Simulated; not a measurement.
# Zn2Na2Sb2, a composed functional: a self-consistent calculation at fixed positions

Program: an electronic-structure code (development build), plane waves with its own PAW datasets. The cell matches entry 7221369 of the Crystallography Open Database, at 0.973 times its volume per atom.

## Input

Lengths are in Å, energies in eV and positions fractional. Keys for the starting density, mixing and convergence are left out.

```yaml
crystal:
  lattice:
    - [4.40032, 0.0, 0.0]
    - [0.0, 4.40032, 0.0]
    - [0.0, 0.0, 7.423063]
  atoms:
    - { symbol: Zn, position: [0.75, 0.25, 0.5] }
    - { symbol: Zn, position: [0.25, 0.75, 0.5] }
    - { symbol: Na, position: [0.25, 0.25, 0.153] }
    - { symbol: Na, position: [0.75, 0.75, 0.847] }
    - { symbol: Sb, position: [0.25, 0.25, 0.721] }
    - { symbol: Sb, position: [0.75, 0.75, 0.279] }
kpoints:
  mp_grid: { grid: [4, 4, 3], shift: [0.5, 0.5, 0.5] }
magnetization:
  spin_polarized: false
scf:
  occupations: { method: fermi_dirac }
  lower_state_search: "off"
hamiltonian:
  pseudopotentials: { kind: paw }
  xc: { exchange: r2scan, correlation: pbesol }
basis:
  ecutwfc: 500
```

## Result

- Free energy: -22661.7554 eV per cell, -3776.9592 eV per atom (its zero depends on the PAW datasets)
- Energy extrapolated to zero smearing: -22661.7553 eV per cell
- Valence electrons: 72
- k-points at the start of the run: 6
- Spin: not polarised

Electrons near each atom are the smooth valence density's integral over a sphere (radii in Å: Zn 1.40, Na 1.40, Sb 1.40). The spheres may overlap, only waves up to 11 Å⁻¹ are summed, and the values aren't ionic charges.

| Atom | Electrons |
|---|---|
| Zn 1 | 11.20 |
| Zn 2 | 11.20 |
| Na 3 | 8.22 |
| Na 4 | 8.22 |
| Sb 5 | 13.21 |
| Sb 6 | 13.21 |

Long-wave Fourier components of the smooth valence density, as its integral over the cell times exp(-iG·r), in electrons:

| h k l | d, Å | Re | Im |
|---|---|---|---|
| 0 0 1 | 7.423 | -17.7 | 0.00 |
| 0 1 1 | 3.785 | 9.06 | 0.00 |
| 0 1 -1 | 3.785 | -9.06 | 0.00 |
| 1 0 1 | 3.785 | 9.06 | 0.00 |
| 1 0 -1 | 3.785 | -9.06 | 0.00 |
| 0 0 2 | 3.712 | -5.91 | 0.00 |
| 1 1 0 | 3.111 | -14.6 | 0.00 |
| 1 -1 0 | 3.111 | 14.6 | 0.00 |
| 1 1 1 | 2.870 | -20.9 | 0.00 |
| 1 1 -1 | 2.870 | -20.9 | 0.00 |
| 1 -1 1 | 2.870 | 20.9 | 0.00 |
| 1 -1 -1 | 2.870 | 20.9 | 0.00 |
| 0 1 2 | 2.837 | -18.2 | 0.00 |
| 0 1 -2 | 2.837 | 18.2 | 0.00 |

This state isn't known to be the ground state.
